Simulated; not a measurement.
# Ir4Nd4Si4, r2SCAN: a self-consistent calculation at fixed positions

Program: an electronic-structure code (development build), plane waves with its own PAW datasets. The cell is a known structure type with other elements put in, at an estimated volume. It was generated, and needn't be a real material.

## Input

Lengths are in Å, energies in eV and positions fractional. Keys for the starting density, mixing and convergence are left out.

```yaml
crystal:
  lattice:
    - [6.933687, 0.0, 0.0]
    - [0.0, 4.264858, 0.0]
    - [0.0, 0.0, 7.566056]
  atoms:
    - { symbol: Ir, position: [0.1599, 0.25, 0.0624] }
    - { symbol: Ir, position: [0.3401, 0.75, 0.5624] }
    - { symbol: Ir, position: [0.6599, 0.25, 0.4376] }
    - { symbol: Ir, position: [0.8401, 0.75, 0.9376] }
    - { symbol: Nd, position: [0.0044, 0.25, 0.685] }
    - { symbol: Nd, position: [0.4956, 0.75, 0.185] }
    - { symbol: Nd, position: [0.5044, 0.25, 0.815] }
    - { symbol: Nd, position: [0.9956, 0.75, 0.315] }
    - { symbol: Si, position: [0.2627, 0.25, 0.3656] }
    - { symbol: Si, position: [0.2373, 0.75, 0.8656] }
    - { symbol: Si, position: [0.7627, 0.25, 0.1344] }
    - { symbol: Si, position: [0.7373, 0.75, 0.6344] }
kpoints:
  mp_grid: { grid: [3, 4, 3], shift: [0.5, 0.0, 0.0] }
magnetization:
  spin_polarized: false
scf:
  occupations: { method: fermi_dirac, width: 0.0297 }
  lower_state_search: standard
hamiltonian:
  pseudopotentials: { kind: paw }
  xc: r2scan
basis:
  ecutwfc: 500
```

## Result

- Free energy: -79730.7969 eV per cell, -6644.2331 eV per atom (its zero depends on the PAW datasets)
- Energy extrapolated to zero smearing: -79730.7308 eV per cell
- Valence electrons: 140
- k-points at the start of the run: 12
- Spin: not polarised

Electrons near each atom are the smooth valence density's integral over a sphere (radii in Å: Ir 1.40, Nd 1.40, Si 1.40). The spheres may overlap, only waves up to 11 Å⁻¹ are summed, and the values aren't ionic charges.

| Atom | Electrons |
|---|---|
| Ir 1 | 16.02 |
| Ir 2 | 16.02 |
| Ir 3 | 16.02 |
| Ir 4 | 16.02 |
| Nd 5 | 11.66 |
| Nd 6 | 11.66 |
| Nd 7 | 11.66 |
| Nd 8 | 11.66 |
| Si 9 | 3.61 |
| Si 10 | 3.61 |
| Si 11 | 3.61 |
| Si 12 | 3.61 |

Long-wave Fourier components of the smooth valence density, as the integral over the cell of the density times exp(-iG·r), in electrons:

| h k l | d, Å | Re | Im |
|---|---|---|---|
| 1 0 1 | 5.112 | 11.8 | 0.00 |
| 1 0 -1 | 5.112 | 11.8 | 0.00 |
| 0 0 2 | 3.783 | 10.2 | 0.00 |
| 0 1 1 | 3.715 | 6.73 | 0.00 |
| 0 1 -1 | 3.715 | -6.73 | 0.00 |
| 2 0 0 | 3.467 | 5.21 | 0.00 |
| 1 0 2 | 3.321 | -21.2 | 0.00 |
| 1 0 -2 | 3.321 | 21.2 | 0.00 |
| 1 1 1 | 3.275 | -30.0 | 0.00 |
| 1 1 -1 | 3.275 | -30.0 | 0.00 |
| 1 -1 1 | 3.275 | 30.0 | 0.00 |
| 1 -1 -1 | 3.275 | 30.0 | 0.00 |
| 2 0 1 | 3.152 | -12.6 | 0.00 |
| 2 0 -1 | 3.152 | 12.6 | 0.00 |

This state isn't known to be the ground state. Spin polarisation was switched off, and a magnetic state may lie much lower.
